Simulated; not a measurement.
# Pt6In2, a composed functional: a self-consistent calculation at fixed positions

Program: an electronic-structure code (development build), plane waves with its own PAW datasets. The cell is a known structure type with other elements put in, at an estimated volume. It was generated, and needn't be a real material.

## Input

Lengths are in Å, energies in eV and positions fractional. Keys for the starting density, mixing and convergence are left out.

```yaml
crystal:
  lattice:
    - [5.606493, 0.0, 0.0]
    - [0.0, 4.537588, 0.0]
    - [0.0, 0.0, 4.941057]
  atoms:
    - { symbol: Pt, position: [0.0, 0.5, 0.67] }
    - { symbol: Pt, position: [0.5, 0.0, 0.33] }
    - { symbol: In, position: [0.0, 0.0, 0.33] }
    - { symbol: In, position: [0.5, 0.5, 0.67] }
    - { symbol: Pt, position: [0.25, 0.0, 0.833] }
    - { symbol: Pt, position: [0.75, 0.0, 0.833] }
    - { symbol: Pt, position: [0.75, 0.5, 0.167] }
    - { symbol: Pt, position: [0.25, 0.5, 0.167] }
kpoints:
  mp_grid: { grid: [3, 4, 4], shift: [0.5, 0.0, 0.5] }
magnetization:
  spin_polarized: false
scf:
  occupations: { method: fermi_dirac }
  lower_state_search: "off"
hamiltonian:
  pseudopotentials: { kind: paw }
  xc: { exchange: r2scan, correlation: pbesol }
basis:
  ecutwfc: 500
```

## Result

- Free energy: -86546.8467 eV per cell, -10818.3558 eV per atom (its zero depends on the PAW datasets)
- Energy extrapolated to zero smearing: -86546.7536 eV per cell
- Valence electrons: 134
- k-points at the start of the run: 12
- Spin: not polarised

Electrons near each atom are the smooth valence density's integral over a sphere (radii in Å: Pt 1.40, In 1.40). The spheres may overlap, only waves up to 11 Å⁻¹ are summed, and the values aren't ionic charges.

| Atom | Electrons |
|---|---|
| Pt 1 | 17.15 |
| Pt 2 | 17.15 |
| In 3 | 11.70 |
| In 4 | 11.70 |
| Pt 5 | 17.16 |
| Pt 6 | 17.16 |
| Pt 7 | 17.16 |
| Pt 8 | 17.16 |

Long-wave Fourier components of the smooth valence density, as the integral over the cell of the density times exp(-iG·r), in electrons:

| h k l | d, Å | Re | Im |
|---|---|---|---|
| 0 0 1 | 4.941 | 5.30 | 0.00 |
| 1 0 1 | 3.707 | 0.00 | 6.97 |
| 1 0 -1 | 3.707 | 0.00 | -6.97 |
| 1 1 0 | 3.527 | -7.74 | 0.00 |
| 1 -1 0 | 3.527 | -7.74 | 0.00 |
| 0 1 1 | 3.342 | 0.00 | 6.08 |
| 0 1 -1 | 3.342 | 0.00 | -6.08 |
| 1 1 1 | 2.871 | 3.12 | 0.00 |
| 1 1 -1 | 2.871 | 3.12 | 0.00 |
| 1 -1 1 | 2.871 | 3.12 | 0.00 |
| 1 -1 -1 | 2.871 | 3.12 | 0.00 |
| 2 0 0 | 2.803 | -6.21 | 0.00 |
| 0 0 2 | 2.470 | -33.9 | 0.00 |
| 2 0 1 | 2.438 | -31.5 | 0.00 |

This state isn't known to be the ground state.
